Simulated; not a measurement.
# La2SnMgSi6, r2SCAN: a self-consistent calculation at fixed positions

Program: an electronic-structure code (development build), plane waves with its own PAW datasets. The cell is a known structure type with other elements put in, then strained and with its atoms displaced. It was generated, and needn't be a real material.

## Input

Lengths are in Å, energies in eV and positions fractional. Keys for the starting density, mixing and convergence are left out.

```yaml
crystal:
  lattice:
    - [3.054627, 1.700667, 5.04247]
    - [-3.064743, 1.853724, 4.993928]
    - [0.127493, -3.488791, 4.994705]
  atoms:
    - { symbol: La, position: [0.764472, 0.756926, 0.750607] }
    - { symbol: Sn, position: [0.508453, 0.511367, 0.47439] }
    - { symbol: Mg, position: [0.006272, 0.993428, 0.987018] }
    - { symbol: Si, position: [0.689052, 0.254824, 0.780218] }
    - { symbol: Si, position: [0.810314, 0.691054, 0.23531] }
    - { symbol: Si, position: [0.255209, 0.790152, 0.689724] }
    - { symbol: Si, position: [0.198753, 0.320434, 0.736094] }
    - { symbol: Si, position: [0.724652, 0.200719, 0.313379] }
    - { symbol: Si, position: [0.334692, 0.739719, 0.194148] }
    - { symbol: La, position: [0.256683, 0.2242, 0.255139] }
kpoints:
  mp_grid: { grid: [4, 4, 4], shift: [0.0, 0.0, 0.0] }
magnetization:
  spin_polarized: false
scf:
  occupations: { method: fermi_dirac }
  lower_state_search: "off"
hamiltonian:
  pseudopotentials: { kind: paw }
  xc: r2scan
basis:
  ecutwfc: 500
```

## Result

- Free energy: -24308.8506 eV per cell, -2430.8851 eV per atom (its zero depends on the PAW datasets)
- Energy extrapolated to zero smearing: -24308.7678 eV per cell
- Valence electrons: 70
- k-points at the start of the run: 36
- Spin: not polarised

Electrons near each atom are the smooth valence density's integral over a sphere (radii in Å: La 1.40, Sn 1.40, Mg 1.40, Si 1.40). The spheres may overlap, only waves up to 11 Å⁻¹ are summed, and the values aren't ionic charges.

| Atom | Electrons |
|---|---|
| La 1 | 8.57 |
| Sn 2 | 14.21 |
| Mg 3 | 10.21 |
| Si 4 | 3.80 |
| Si 5 | 3.95 |
| Si 6 | 4.02 |
| Si 7 | 3.81 |
| Si 8 | 4.00 |
| Si 9 | 4.11 |
| La 10 | 8.51 |

Long-wave Fourier components of the smooth valence density, as its integral over the cell times exp(-iG·r), in electrons:

| h k l | d, Å | Re | Im |
|---|---|---|---|
| 0 1 0 | 5.071 | -1.81 | 1.40 |
| 1 1 1 | 5.010 | -5.34 | 0.32 |
| 0 0 1 | 4.951 | -3.14 | -0.94 |
| 1 0 0 | 4.920 | -3.08 | 0.32 |
| 1 0 1 | 4.407 | 9.57 | 3.12 |
| 1 1 0 | 4.329 | 9.33 | -0.74 |
| 0 1 1 | 4.226 | 9.37 | 1.96 |
| 0 1 -1 | 3.110 | 21.1 | -1.05 |
| 1 2 1 | 3.072 | 21.6 | 0.75 |
| 2 1 1 | 3.067 | 21.8 | -0.12 |
| 1 -1 0 | 3.057 | 20.9 | -1.37 |
| 1 1 2 | 3.044 | 21.2 | 2.31 |
| 1 0 -1 | 2.978 | 20.4 | -3.11 |
| 1 -1 1 | 2.664 | -0.89 | -1.30 |

This state isn't known to be the ground state.
